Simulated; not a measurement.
# PtF6Pd, PBE: a self-consistent calculation at fixed positions

Program: an electronic-structure code (development build), plane waves with its own PAW datasets. The cell is a known structure type with other elements put in, then strained and with its atoms displaced. It was generated, and needn't be a real material. It carries a charge of +1 e.

## Input

Lengths are in Å, energies in eV and positions fractional. Keys for the starting density, mixing and convergence are left out.

```yaml
crystal:
  lattice:
    - [2.463015, 4.226113, 0.19667]
    - [-2.512847, 4.254884, 0.14143]
    - [0.06771, -2.64643, 4.317745]
  atoms:
    - { symbol: Pt, position: [0.016483, 0.004183, 0.006189] }
    - { symbol: F, position: [0.214757, 0.657394, 0.748707] }
    - { symbol: F, position: [0.87738, 0.234353, 0.733509] }
    - { symbol: F, position: [0.640402, 0.889145, 0.752933] }
    - { symbol: F, position: [0.743609, 0.378305, 0.237343] }
    - { symbol: F, position: [0.133585, 0.763273, 0.255319] }
    - { symbol: F, position: [0.37964, 0.117474, 0.265514] }
    - { symbol: Pd, position: [0.490591, 0.519453, 0.507029] }
kpoints:
  mp_grid: { grid: [4, 4, 4], shift: [0.5, 0.5, 0.0] }
magnetization:
  spin_polarized: false
scf:
  occupations: { method: fermi_dirac }
  lower_state_search: "off"
hamiltonian:
  pseudopotentials: { kind: paw }
  xc: pbe
total_charge: 1
basis:
  ecutwfc: 420
```

## Result

- Free energy: -24344.9745 eV per cell, -3043.1218 eV per atom (its zero depends on the PAW datasets)
- Energy extrapolated to zero smearing: -24344.9007 eV per cell
- Valence electrons: 77
- k-points at the start of the run: 32
- Spin: not polarised

Electrons near each atom are the smooth valence density's integral over a sphere (radii in Å: Pt 1.40, F 0.96, Pd 1.40). The spheres may overlap, only waves up to 11 Å⁻¹ are summed, and the values aren't ionic charges.

| Atom | Electrons |
|---|---|
| Pt 1 | 18.27 |
| F 2 | 6.90 |
| F 3 | 6.77 |
| F 4 | 6.71 |
| F 5 | 6.78 |
| F 6 | 6.82 |
| F 7 | 6.71 |
| Pd 8 | 17.86 |

Long-wave Fourier components of the smooth valence density, as the integral over the cell of the density times exp(-iG·r), in electrons:

| h k l | d, Å | Re | Im |
|---|---|---|---|
| 0 0 1 | 4.419 | -1.44 | 0.11 |
| 1 0 0 | 4.133 | 0.55 | -1.74 |
| 0 1 0 | 4.127 | 2.10 | 1.99 |
| 1 1 -1 | 3.939 | 1.65 | -0.65 |
| 1 1 0 | 3.704 | 30.9 | -1.53 |
| 0 1 -1 | 3.581 | 29.0 | -1.62 |
| 1 0 -1 | 3.491 | 29.4 | -1.05 |
| 1 0 1 | 2.697 | 14.9 | 1.40 |
| 0 1 1 | 2.655 | 14.6 | -0.82 |
| 1 1 -2 | 2.512 | 15.1 | 1.19 |
| 1 -1 0 | 2.487 | 4.02 | -0.56 |
| 1 2 -1 | 2.467 | 5.86 | -1.78 |
| 2 1 -1 | 2.439 | 4.95 | -1.26 |
| 1 1 1 | 2.333 | -2.56 | -0.66 |

This state isn't known to be the ground state.
